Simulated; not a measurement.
# O3BaZr, a composed functional: a self-consistent calculation at fixed positions

Program: an electronic-structure code (development build), plane waves with its own PAW datasets. The cell is strained, with displaced atoms. It was generated, and needn't be a real material.

## Input

Lengths are in Å, energies in eV and positions fractional. Keys for the starting density, mixing and convergence are left out.

```yaml
crystal:
  lattice:
    - [4.158643, 0.00522, -0.015421]
    - [0.00522, 4.249836, 0.014213]
    - [-0.015421, 0.014213, 4.192587]
  atoms:
    - { symbol: O, position: [0.024662, 0.522076, 0.481735] }
    - { symbol: O, position: [0.486151, 0.000549, 0.51269] }
    - { symbol: O, position: [0.487582, 0.477441, 0.988143] }
    - { symbol: Ba, position: [0.993078, 0.019706, 0.01314] }
    - { symbol: Zr, position: [0.52711, 0.51248, 0.478143] }
kpoints:
  mp_grid: { grid: [4, 4, 4], shift: [0.5, 0.0, 0.5] }
magnetization:
  spin_polarized: false
scf:
  occupations: { method: methfessel_paxton, width: 0.0569 }
  lower_state_search: "off"
hamiltonian:
  pseudopotentials: { kind: paw }
  xc: { exchange: { b88: 0.21, pbe: 0.79 }, correlation: pbe }
basis:
  ecutwfc: 420
```

## Result

- Free energy: -11853.1879 eV per cell, -2370.6376 eV per atom (its zero depends on the PAW datasets)
- Energy extrapolated to zero smearing: -11853.1879 eV per cell
- Valence electrons: 40
- k-points at the start of the run: 32
- Spin: not polarised

Electrons near each atom are the smooth valence density's integral over a sphere (radii in Å: O 0.95, Ba 1.40, Zr 1.40). The spheres may overlap, only waves up to 11 Å⁻¹ are summed, and the values aren't ionic charges.

| Atom | Electrons |
|---|---|
| O 1 | 5.73 |
| O 2 | 5.70 |
| O 3 | 5.72 |
| Ba 4 | 7.38 |
| Zr 5 | 10.43 |

Long-wave Fourier components of the smooth valence density, as its integral over the cell times exp(-iG·r), in electrons:

| h k l | d, Å | Re | Im |
|---|---|---|---|
| 0 1 0 | 4.250 | -7.64 | -0.10 |
| 0 0 1 | 4.192 | -7.62 | -1.33 |
| 1 0 0 | 4.159 | -7.62 | -0.13 |
| 0 1 1 | 2.995 | 4.75 | -1.07 |
| 1 1 0 | 2.976 | 4.56 | 0.22 |
| 0 1 -1 | 2.974 | 4.40 | -3.20 |
| 1 -1 0 | 2.969 | 4.56 | -0.60 |
| 1 0 -1 | 2.963 | 4.41 | 0.61 |
| 1 0 1 | 2.942 | 4.59 | -0.79 |
| 1 -1 -1 | 2.434 | 9.11 | 1.17 |
| 1 1 -1 | 2.427 | 9.07 | 1.36 |
| 1 1 1 | 2.426 | 8.91 | 0.61 |
| 1 -1 1 | 2.411 | 9.03 | 0.42 |
| 0 2 0 | 2.125 | 14.5 | -0.86 |

This state isn't known to be the ground state.
